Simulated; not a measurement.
# Cs2FI6, r2SCAN: a self-consistent calculation at fixed positions

Program: an electronic-structure code (development build), plane waves with its own PAW datasets. The cell is a known structure type with other elements put in, at an estimated volume. It was generated, and needn't be a real material.

## Input

Lengths are in Å, energies in eV and positions fractional. Keys for the starting density, mixing and convergence are left out.

```yaml
crystal:
  lattice:
    - [0.0, 5.703104, 5.703104]
    - [5.703104, 0.0, 5.703104]
    - [5.703104, 5.703104, 0.0]
  atoms:
    - { symbol: Cs, position: [0.25, 0.25, 0.25] }
    - { symbol: Cs, position: [0.75, 0.75, 0.75] }
    - { symbol: F, position: [0.0, 0.0, 0.0] }
    - { symbol: I, position: [0.76, 0.24, 0.24] }
    - { symbol: I, position: [0.24, 0.76, 0.24] }
    - { symbol: I, position: [0.24, 0.76, 0.76] }
    - { symbol: I, position: [0.76, 0.24, 0.76] }
    - { symbol: I, position: [0.24, 0.24, 0.76] }
    - { symbol: I, position: [0.76, 0.76, 0.24] }
kpoints:
  mp_grid: { grid: [3, 3, 3], shift: [0.0, 0.0, 0.0] }
magnetization:
  spin_polarized: false
scf:
  occupations: { method: gaussian, width: 0.1626 }
  lower_state_search: "off"
hamiltonian:
  pseudopotentials: { kind: paw }
  xc: r2scan
basis:
  ecutwfc: 500
```

## Result

- Free energy: -57352.2853 eV per cell, -6372.4761 eV per atom (its zero depends on the PAW datasets)
- Energy extrapolated to zero smearing: -57352.1693 eV per cell
- Valence electrons: 127
- k-points at the start of the run: 4
- Spin: not polarised

Electrons near each atom are the smooth valence density's integral over a sphere (radii in Å: Cs 1.40, F 0.96, I 1.40). The spheres may overlap, only waves up to 11 Å⁻¹ are summed, and the values aren't ionic charges.

| Atom | Electrons |
|---|---|
| Cs 1 | 6.68 |
| Cs 2 | 6.68 |
| F 3 | 6.56 |
| I 4 | 14.94 |
| I 5 | 14.94 |
| I 6 | 14.94 |
| I 7 | 14.94 |
| I 8 | 14.94 |
| I 9 | 14.94 |

Long-wave Fourier components of the smooth valence density, as its integral over the cell times exp(-iG·r), in electrons:

| h k l | d, Å | Re | Im |
|---|---|---|---|
| 0 1 0 | 6.585 | 12.3 | 0.00 |
| 1 0 0 | 6.585 | 12.3 | 0.00 |
| 1 1 1 | 6.585 | 12.3 | 0.00 |
| 0 0 1 | 6.585 | 12.3 | 0.00 |
| 0 1 1 | 5.703 | 23.0 | 0.00 |
| 1 0 1 | 5.703 | 23.0 | 0.00 |
| 1 1 0 | 5.703 | 23.0 | 0.00 |
| 1 1 2 | 4.033 | -9.13 | 0.00 |
| 1 -1 0 | 4.033 | -9.13 | 0.00 |
| 0 1 -1 | 4.033 | -9.13 | 0.00 |
| 1 0 -1 | 4.033 | -9.13 | 0.00 |
| 1 2 1 | 4.033 | -9.13 | 0.00 |
| 2 1 1 | 4.033 | -9.13 | 0.00 |
| 0 2 1 | 3.439 | 4.37 | 0.00 |

This state isn't known to be the ground state.
